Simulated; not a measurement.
# Fe2O2Br2, PBE +U: a self-consistent calculation at fixed positions

Program: an electronic-structure code (development build), plane waves with its own PAW datasets. The cell is a known structure type with other elements put in, then strained and with its atoms displaced. It was generated, and needn't be a real material.

## Input

Lengths are in Å, energies in eV and positions fractional. Keys for the starting density, mixing and convergence are left out.

```yaml
crystal:
  lattice:
    - [3.888869, -0.003715, -0.001572]
    - [-0.003269, 3.427459, -0.012175]
    - [-0.003206, -0.028223, 7.899957]
  atoms:
    - { symbol: Fe, position: [0.000294, 0.486327, 0.091166], spin: 4.0 }
    - { symbol: Fe, position: [0.485772, 0.026023, 0.906268], spin: -4.0 }
    - { symbol: O, position: [0.9957, 0.994603, 0.913663] }
    - { symbol: O, position: [0.494795, 0.483114, 0.079701] }
    - { symbol: Br, position: [0.011766, 0.997165, 0.310627] }
    - { symbol: Br, position: [0.486346, 0.512549, 0.710018] }
kpoints:
  mp_grid: { grid: [5, 5, 3], shift: [0.0, 0.5, 0.0] }
magnetization:
  spin_polarized: true
scf:
  occupations: { method: cold, width: 0.1007 }
hamiltonian:
  pseudopotentials: { kind: paw }
  xc: pbe
  hubbard:
    projectors: atomic
    sites: [{ species: Fe, l: d, u: 2.37, j: 0.74 }]
basis:
  ecutwfc: 420
```

## Result

- Free energy: -15659.4227 eV per cell, -2609.9038 eV per atom (its zero depends on the PAW datasets)
- Energy extrapolated to zero smearing: -15659.4215 eV per cell
- Valence electrons: 58
- k-points at the start of the run: 38
- Spin: collinear
- Total spin moment of the cell: about 1.3 μB

Electrons near each atom are the smooth valence density's integral over a sphere (radii in Å: Fe 1.40, O 0.95, Br 1.40). The spheres may overlap, only waves up to 11 Å⁻¹ are summed, and the values aren't ionic charges. The spin moments are the program's own, from other spheres that don't overlap.

| Atom | Electrons | Spin moment, μB |
|---|---|---|
| Fe 1 | 15.70 | 3.30 |
| Fe 2 | 16.05 | -2.57 |
| O 3 | 5.65 | 0.02 |
| O 4 | 5.65 | 0.19 |
| Br 5 | 6.14 | 0.19 |
| Br 6 | 6.22 | 0.02 |

Long-wave Fourier components of the smooth valence density, as its integral over the cell times exp(-iG·r), in electrons:

| h k l | d, Å | Re | Im |
|---|---|---|---|
| 0 0 1 | 7.900 | 31.2 | 0.66 |
| 0 0 2 | 3.950 | 8.40 | 1.34 |
| 1 0 0 | 3.889 | -0.05 | -1.84 |
| 1 0 -1 | 3.490 | -0.99 | 14.5 |
| 1 0 1 | 3.488 | 0.01 | -16.0 |
| 0 1 0 | 3.427 | -0.03 | -3.01 |
| 0 1 -1 | 3.152 | -0.62 | -14.0 |
| 0 1 1 | 3.136 | -0.60 | 8.43 |
| 1 0 -2 | 2.772 | -0.33 | 9.70 |
| 1 0 2 | 2.770 | 1.04 | -9.87 |
| 0 0 3 | 2.633 | -0.23 | -0.71 |
| 0 1 -2 | 2.598 | -0.64 | -29.4 |
| 0 1 2 | 2.580 | 0.00 | 26.6 |
| 1 -1 0 | 2.574 | -8.22 | -1.86 |

This state isn't known to be the ground state.
